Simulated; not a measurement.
# O6F2K6Si2, r2SCAN: a self-consistent calculation at fixed positions

Program: an electronic-structure code (development build), plane waves with its own PAW datasets. The cell is a known structure type with other elements put in, at an estimated volume. It was generated, and needn't be a real material.

## Input

Lengths are in Å, energies in eV and positions fractional. Keys for the starting density, mixing and convergence are left out.

```yaml
crystal:
  lattice:
    - [3.821793, 2.206512, 5.630016]
    - [-3.821793, 2.206512, 5.630016]
    - [0.0, -4.413024, 5.630016]
  atoms:
    - { symbol: O, position: [0.9237, 0.75, 0.5763] }
    - { symbol: O, position: [0.5763, 0.9237, 0.75] }
    - { symbol: O, position: [0.75, 0.5763, 0.9237] }
    - { symbol: O, position: [0.0763, 0.25, 0.4237] }
    - { symbol: O, position: [0.4237, 0.0763, 0.25] }
    - { symbol: O, position: [0.25, 0.4237, 0.0763] }
    - { symbol: F, position: [0.0, 0.0, 0.0] }
    - { symbol: F, position: [0.5, 0.5, 0.5] }
    - { symbol: K, position: [0.3169, 0.75, 0.1831] }
    - { symbol: K, position: [0.1831, 0.3169, 0.75] }
    - { symbol: K, position: [0.75, 0.1831, 0.3169] }
    - { symbol: K, position: [0.6831, 0.25, 0.8169] }
    - { symbol: K, position: [0.8169, 0.6831, 0.25] }
    - { symbol: K, position: [0.25, 0.8169, 0.6831] }
    - { symbol: Si, position: [0.75, 0.75, 0.75] }
    - { symbol: Si, position: [0.25, 0.25, 0.25] }
kpoints:
  mp_grid: { grid: [3, 3, 3], shift: [0.5, 0.5, 0.5] }
magnetization:
  spin_polarized: false
scf:
  occupations: { method: fermi_dirac }
  lower_state_search: "off"
hamiltonian:
  pseudopotentials: { kind: paw }
  xc: r2scan
basis:
  ecutwfc: 500
```

## Result

- Free energy: -15568.1810 eV per cell, -973.0113 eV per atom (its zero depends on the PAW datasets)
- Energy extrapolated to zero smearing: -15568.1810 eV per cell
- Valence electrons: 112
- k-points at the start of the run: 6
- Spin: not polarised

Electrons near each atom are the smooth valence density's integral over a sphere (radii in Å: O 0.95, F 0.96, K 1.40, Si 1.40). The spheres may overlap, only waves up to 11 Å⁻¹ are summed, and the values aren't ionic charges.

| Atom | Electrons |
|---|---|
| O 1 | 6.08 |
| O 2 | 6.08 |
| O 3 | 6.08 |
| O 4 | 6.08 |
| O 5 | 6.08 |
| O 6 | 6.08 |
| F 7 | 6.72 |
| F 8 | 6.72 |
| K 9 | 7.84 |
| K 10 | 7.84 |
| K 11 | 7.84 |
| K 12 | 7.84 |
| K 13 | 7.84 |
| K 14 | 7.84 |
| Si 15 | 11.43 |
| Si 16 | 11.43 |

Long-wave Fourier components of the smooth valence density, as its integral over the cell times exp(-iG·r), in electrons:

| h k l | d, Å | Re | Im |
|---|---|---|---|
| 0 1 1 | 5.210 | -1.64 | 0.00 |
| 1 1 0 | 5.210 | -1.64 | 0.00 |
| 1 0 1 | 5.210 | -1.64 | 0.00 |
| 0 1 -1 | 3.822 | 4.94 | 0.00 |
| 1 0 -1 | 3.822 | 4.94 | 0.00 |
| 1 -1 0 | 3.822 | 4.94 | 0.00 |
| 1 2 1 | 3.560 | 25.4 | 0.00 |
| 1 1 2 | 3.560 | 25.4 | 0.00 |
| 2 1 1 | 3.560 | 25.4 | 0.00 |
| 1 2 0 | 3.162 | 7.28 | 0.00 |
| 0 2 1 | 3.162 | -7.28 | 0.00 |
| 0 1 2 | 3.162 | 7.28 | 0.00 |
| 2 1 0 | 3.162 | -7.28 | 0.00 |
| 1 0 2 | 3.162 | -7.28 | 0.00 |

This state isn't known to be the ground state.
